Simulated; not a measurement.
# LuS2Na, r2SCAN: a self-consistent calculation at fixed positions

Program: an electronic-structure code (development build), plane waves with its own PAW datasets. The cell matches entry 4030533 of the Crystallography Open Database, at 1.005 times its volume per atom.

## Input

Lengths are in Å, energies in eV and positions fractional. Keys for the starting density, mixing and convergence are left out.

```yaml
crystal:
  lattice:
    - [1.947041, 3.372373, 0.0]
    - [-1.947041, 3.372373, 0.0]
    - [0.0, -2.248245, 6.580059]
  atoms:
    - { symbol: Lu, position: [0.0, 0.0, 0.0] }
    - { symbol: S, position: [0.25716, 0.25716, 0.77148] }
    - { symbol: S, position: [0.74284, 0.74284, 0.22852] }
    - { symbol: Na, position: [0.5, 0.5, 0.5] }
kpoints:
  mp_grid: { grid: [5, 5, 3], shift: [0.5, 0.5, 0.5] }
magnetization:
  spin_polarized: false
scf:
  occupations: { method: fermi_dirac, width: 0.1096 }
  lower_state_search: "off"
hamiltonian:
  pseudopotentials: { kind: paw }
  xc: r2scan
basis:
  ecutwfc: 500
```

## Result

- Free energy: -18052.3869 eV per cell, -4513.0967 eV per atom (its zero depends on the PAW datasets)
- Energy extrapolated to zero smearing: -18052.3869 eV per cell
- Valence electrons: 46
- k-points at the start of the run: 24
- Spin: not polarised

Electrons near each atom are the smooth valence density's integral over a sphere (radii in Å: Lu 1.40, S 1.32, Na 1.40). The spheres may overlap, only waves up to 11 Å⁻¹ are summed, and the values aren't ionic charges.

| Atom | Electrons |
|---|---|
| Lu 1 | 22.82 |
| S 2 | 5.45 |
| S 3 | 5.45 |
| Na 4 | 8.26 |

Long-wave Fourier components of the smooth valence density, as its integral over the cell times exp(-iG·r), in electrons:

| h k l | d, Å | Re | Im |
|---|---|---|---|
| 0 0 1 | 6.580 | 15.8 | 0.00 |
| 0 1 0 | 3.324 | 10.9 | 0.00 |
| 1 1 -1 | 3.324 | 10.9 | 0.00 |
| 1 0 0 | 3.324 | 10.9 | 0.00 |
| 0 0 2 | 3.290 | 18.9 | 0.00 |
| 0 1 -1 | 3.191 | 18.6 | 0.00 |
| 1 1 0 | 3.191 | 18.6 | 0.00 |
| 1 0 -1 | 3.191 | 18.6 | 0.00 |
| 0 1 1 | 2.784 | 27.5 | 0.00 |
| 1 1 -2 | 2.784 | 27.5 | 0.00 |
| 1 0 1 | 2.784 | 27.5 | 0.00 |
| 0 1 -2 | 2.564 | 8.42 | 0.00 |
| 1 1 1 | 2.564 | 8.42 | 0.00 |
| 1 0 -2 | 2.564 | 8.42 | 0.00 |

This state isn't known to be the ground state.
